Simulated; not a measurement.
# B2, B3LYP: a self-consistent calculation at fixed positions

Program: an electronic-structure code (development build), plane waves with its own PAW datasets. The system is an isolated atom, molecule or cluster in a periodic box.

## Input

Lengths are in Å, energies in eV and positions fractional. Keys for the starting density, mixing and convergence are left out.

```yaml
crystal:
  lattice:
    - [8.637277, 0.0, 0.0]
    - [0.0, 8.637277, 0.0]
    - [0.0, 0.0, 8.637277]
  atoms:
    - { symbol: B, position: [0.5, 0.5, 0.415773597], spin: 2.0 }
    - { symbol: B, position: [0.5, 0.5, 0.584226403] }
kpoints:
  mp_grid: { grid: [1, 1, 1], shift: [0, 0, 0] }
magnetization:
  spin_polarized: true
scf:
  occupations: { method: gaussian, width: 0.0304 }
hamiltonian:
  pseudopotentials: { kind: paw }
  xc: b3lyp
basis:
  ecutwfc: 420
```

## Result

- Free energy: -304.8691 eV per cell, -152.4346 eV per atom (its zero depends on the PAW datasets)
- Valence electrons: 6
- k-points at the start of the run: 1
- Spin: collinear
- Total spin moment of the cell: about 2.0 μB

Electrons near each atom are the smooth valence density's integral over a sphere (radii in Å: B 1.15). The spheres may overlap, only waves up to 11 Å⁻¹ are summed, and the values aren't ionic charges. The spin moments are the program's own, from other spheres that don't overlap.

| Atom | Electrons | Spin moment, μB |
|---|---|---|
| B 1 | 2.58 | 0.36 |
| B 2 | 2.56 | 0.05 |

Long-wave Fourier components of the smooth valence density, as its integral over the cell times exp(-iG·r), in electrons:

| h k l | d, Å | Re | Im |
|---|---|---|---|
| 0 0 1 | 8.637 | -4.64 | 0.00 |
| 0 1 0 | 8.637 | -5.36 | 0.00 |
| 1 0 0 | 8.637 | -5.36 | 0.00 |
| 0 1 1 | 6.107 | 4.17 | -0.01 |
| 0 1 -1 | 6.107 | 4.17 | 0.01 |
| 1 0 1 | 6.107 | 4.17 | -0.01 |
| 1 0 -1 | 6.107 | 4.17 | 0.01 |
| 1 1 0 | 6.107 | 4.81 | 0.00 |
| 1 -1 0 | 6.107 | 4.81 | 0.00 |
| 1 1 1 | 4.987 | -3.75 | 0.01 |
| 1 1 -1 | 4.987 | -3.75 | -0.01 |
| 1 -1 1 | 4.987 | -3.75 | 0.01 |
| 1 -1 -1 | 4.987 | -3.75 | -0.01 |
| 0 0 2 | 4.319 | 2.05 | 0.05 |

A later search on this cell and these settings reached a state 46 meV per atom lower, so the state above isn't the ground state.
